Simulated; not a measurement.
# Pb2Pd2O4, r2SCAN: a self-consistent calculation at fixed positions

Program: an electronic-structure code (development build), plane waves with its own PAW datasets. The cell is strained, with displaced atoms. It was generated, and needn't be a real material.

## Input

Lengths are in Å, energies in eV and positions fractional. Keys for the starting density, mixing and convergence are left out.

```yaml
crystal:
  lattice:
    - [0.05792, 0.080596, 4.644687]
    - [4.705759, -2.627004, 2.333892]
    - [4.661874, 2.651309, -2.216311]
  atoms:
    - { symbol: Pb, position: [0.01811, 0.749094, 0.245811] }
    - { symbol: Pb, position: [0.984795, 0.248408, 0.750249] }
    - { symbol: Pd, position: [0.499315, 0.998737, 0.499138] }
    - { symbol: Pd, position: [0.513356, 0.497334, 0.006342] }
    - { symbol: O, position: [0.997045, 0.362795, 0.346247] }
    - { symbol: O, position: [0.503573, 0.140078, 0.151502] }
    - { symbol: O, position: [0.990824, 0.656086, 0.633294] }
    - { symbol: O, position: [0.499677, 0.854629, 0.855083] }
kpoints:
  mp_grid: { grid: [5, 4, 4], shift: [0.0, 0.5, 0.5] }
magnetization:
  spin_polarized: false
scf:
  occupations: { method: fermi_dirac, width: 0.1399 }
  lower_state_search: "off"
hamiltonian:
  pseudopotentials: { kind: paw }
  xc: r2scan
basis:
  ecutwfc: 500
```

## Result

- Free energy: -40084.2559 eV per cell, -5010.5320 eV per atom (its zero depends on the PAW datasets)
- Energy extrapolated to zero smearing: -40084.2379 eV per cell
- Valence electrons: 88
- k-points at the start of the run: 40
- Spin: not polarised

Electrons near each atom are the smooth valence density's integral over a sphere (radii in Å: Pb 1.40, Pd 1.40, O 0.95). The spheres may overlap, only waves up to 11 Å⁻¹ are summed, and the values aren't ionic charges.

| Atom | Electrons |
|---|---|
| Pb 1 | 12.08 |
| Pb 2 | 12.02 |
| Pd 3 | 17.69 |
| Pd 4 | 17.52 |
| O 5 | 5.73 |
| O 6 | 5.72 |
| O 7 | 5.70 |
| O 8 | 5.74 |

Long-wave Fourier components of the smooth valence density, as the integral over the cell of the density times exp(-iG·r), in electrons:

| h k l | d, Å | Re | Im |
|---|---|---|---|
| 0 1 1 | 4.683 | -14.1 | 0.55 |
| 0 0 1 | 4.659 | 0.07 | -1.23 |
| 0 1 0 | 4.641 | 0.27 | 0.38 |
| 1 1 0 | 4.200 | -10.6 | -1.02 |
| 1 0 -1 | 4.118 | -9.98 | 0.63 |
| 1 0 0 | 3.570 | -8.63 | 1.34 |
| 1 1 -1 | 3.449 | 8.63 | -1.10 |
| 1 1 1 | 2.870 | 36.8 | -0.97 |
| 1 -1 -1 | 2.809 | 35.6 | -1.24 |
| 1 2 0 | 2.798 | -35.8 | 0.48 |
| 1 0 -2 | 2.756 | -34.9 | 0.85 |
| 0 1 2 | 2.703 | 0.28 | 1.57 |
| 0 2 1 | 2.692 | -0.06 | -0.78 |
| 0 1 -1 | 2.678 | -18.0 | -1.27 |

This state isn't known to be the ground state.
